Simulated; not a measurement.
# Zn5Sm, r2SCAN: a self-consistent calculation at fixed positions

Program: an electronic-structure code (development build), plane waves with its own PAW datasets. The cell is strained, with displaced atoms. It was generated, and needn't be a real material.

## Input

Lengths are in Å, energies in eV and positions fractional. Keys for the starting density, mixing and convergence are left out.

```yaml
crystal:
  lattice:
    - [5.233949, -0.09301, 0.17405]
    - [-2.697524, 4.498734, -0.161764]
    - [0.138668, -0.068757, 4.271982]
  atoms:
    - { symbol: Zn, position: [0.477763, 0.988591, 0.514135] }
    - { symbol: Zn, position: [0.52053, 0.51175, 0.504072] }
    - { symbol: Zn, position: [0.008486, 0.504008, 0.479634] }
    - { symbol: Sm, position: [0.018852, 0.028971, 0.001381] }
    - { symbol: Zn, position: [0.346188, 0.669144, 0.989969] }
    - { symbol: Zn, position: [0.674437, 0.343432, 0.006267] }
kpoints:
  mp_grid: { grid: [4, 4, 4], shift: [0.5, 0.5, 0.0] }
magnetization:
  spin_polarized: false
scf:
  occupations: { method: fermi_dirac }
  lower_state_search: standard
hamiltonian:
  pseudopotentials: { kind: paw }
  xc: r2scan
basis:
  ecutwfc: 500
```

## Result

- Free energy: -24883.2102 eV per cell, -4147.2017 eV per atom (its zero depends on the PAW datasets)
- Energy extrapolated to zero smearing: -24883.1217 eV per cell
- Valence electrons: 76
- k-points at the start of the run: 32
- Spin: not polarised

Electrons near each atom are the smooth valence density's integral over a sphere (radii in Å: Zn 1.40, Sm 1.40). The spheres may overlap, only waves up to 11 Å⁻¹ are summed, and the values aren't ionic charges.

| Atom | Electrons |
|---|---|
| Zn 1 | 11.55 |
| Zn 2 | 11.52 |
| Zn 3 | 11.56 |
| Sm 4 | 13.74 |
| Zn 5 | 11.54 |
| Zn 6 | 11.51 |

Long-wave Fourier components of the smooth valence density, as its integral over the cell times exp(-iG·r), in electrons:

| h k l | d, Å | Re | Im |
|---|---|---|---|
| 1 -1 0 | 4.573 | -7.69 | 0.03 |
| 0 1 0 | 4.449 | -9.00 | 0.00 |
| 1 0 0 | 4.438 | -8.57 | -1.37 |
| 0 0 1 | 4.263 | 1.49 | 0.01 |
| 1 -1 1 | 3.238 | 9.09 | 2.06 |
| 1 0 1 | 3.137 | 9.38 | -2.26 |
| 0 1 -1 | 3.127 | 9.26 | -4.28 |
| 0 1 1 | 3.031 | 7.36 | -1.22 |
| 1 0 -1 | 3.016 | 7.52 | 2.36 |
| 1 -1 -1 | 3.011 | 9.80 | 1.16 |
| 1 -2 0 | 2.618 | 14.9 | 1.89 |
| 2 -1 0 | 2.612 | 15.1 | 1.87 |
| 1 1 0 | 2.542 | 14.4 | -6.27 |
| 2 -1 1 | 2.294 | 27.5 | -3.50 |

This state isn't known to be the ground state.
